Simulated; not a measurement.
# Ge8F4Eu4, PBE: a self-consistent calculation at fixed positions

Program: an electronic-structure code (development build), plane waves with its own PAW datasets. The cell is a known structure type with other elements put in, then strained and with its atoms displaced. It was generated, and needn't be a real material.

## Input

Lengths are in Å, energies in eV and positions fractional. Keys for the starting density, mixing and convergence are left out.

```yaml
crystal:
  lattice:
    - [8.51114, 0.081914, -0.02208]
    - [0.039891, 4.071533, 0.008041]
    - [-0.029467, 0.022036, 11.332613]
  atoms:
    - { symbol: Ge, position: [0.66136, 0.230964, 0.678225] }
    - { symbol: Ge, position: [0.844545, 0.763123, 0.175482] }
    - { symbol: Ge, position: [0.151681, 0.244334, 0.825643] }
    - { symbol: Ge, position: [0.343806, 0.729791, 0.317383] }
    - { symbol: F, position: [0.995266, 0.258225, 0.622239] }
    - { symbol: F, position: [0.500884, 0.753853, 0.114458] }
    - { symbol: F, position: [0.492127, 0.251495, 0.883921] }
    - { symbol: F, position: [0.012578, 0.737234, 0.386046] }
    - { symbol: Ge, position: [0.222998, 0.265236, 0.434551] }
    - { symbol: Ge, position: [0.268641, 0.741437, 0.937596] }
    - { symbol: Ge, position: [0.729938, 0.249941, 0.056825] }
    - { symbol: Ge, position: [0.775387, 0.741604, 0.561767] }
    - { symbol: Eu, position: [0.135143, 0.252239, 0.137246] }
    - { symbol: Eu, position: [0.356167, 0.74849, 0.637305] }
    - { symbol: Eu, position: [0.641407, 0.247956, 0.369799] }
    - { symbol: Eu, position: [0.8672, 0.750832, 0.860192] }
kpoints:
  mp_grid: { grid: [2, 5, 2], shift: [0.0, 0.0, 0.0] }
magnetization:
  spin_polarized: false
scf:
  occupations: { method: fermi_dirac }
  lower_state_search: "off"
hamiltonian:
  pseudopotentials: { kind: paw }
  xc: pbe
basis:
  ecutwfc: 420
```

## Result

- Free energy: -72632.7056 eV per cell, -4539.5441 eV per atom (its zero depends on the PAW datasets)
- Energy extrapolated to zero smearing: -72630.8961 eV per cell
- Valence electrons: 208
- k-points at the start of the run: 12
- Spin: not polarised

Electrons near each atom are the smooth valence density's integral over a sphere (radii in Å: Ge 1.40, F 0.96, Eu 1.40). The spheres may overlap, only waves up to 11 Å⁻¹ are summed, and the values aren't ionic charges.

| Atom | Electrons |
|---|---|
| Ge 1 | 12.75 |
| Ge 2 | 12.75 |
| Ge 3 | 12.78 |
| Ge 4 | 12.73 |
| F 5 | 6.57 |
| F 6 | 6.57 |
| F 7 | 6.57 |
| F 8 | 6.57 |
| Ge 9 | 12.62 |
| Ge 10 | 12.65 |
| Ge 11 | 12.62 |
| Ge 12 | 12.66 |
| Eu 13 | 14.65 |
| Eu 14 | 14.63 |
| Eu 15 | 14.65 |
| Eu 16 | 14.67 |

Long-wave Fourier components of the smooth valence density, as its integral over the cell times exp(-iG·r), in electrons:

| h k l | d, Å | Re | Im |
|---|---|---|---|
| 0 0 1 | 11.332 | 0.56 | 0.92 |
| 1 0 0 | 8.510 | 3.10 | -0.50 |
| 1 0 -1 | 6.822 | 11.9 | -1.63 |
| 1 0 1 | 6.788 | 9.48 | -0.02 |
| 0 0 2 | 5.666 | 0.06 | 0.73 |
| 1 0 -2 | 4.728 | -26.1 | 1.43 |
| 1 0 2 | 4.705 | 24.7 | 1.70 |
| 2 0 0 | 4.255 | -43.8 | -0.41 |
| 0 1 0 | 4.071 | -1.77 | -0.02 |
| 2 0 -1 | 3.990 | 6.02 | 1.18 |
| 2 0 1 | 3.977 | -2.69 | 1.08 |
| 0 1 1 | 3.836 | 6.61 | 1.89 |
| 0 1 -1 | 3.826 | -2.44 | -1.92 |
| 0 0 3 | 3.777 | 0.28 | -1.07 |

This state isn't known to be the ground state.
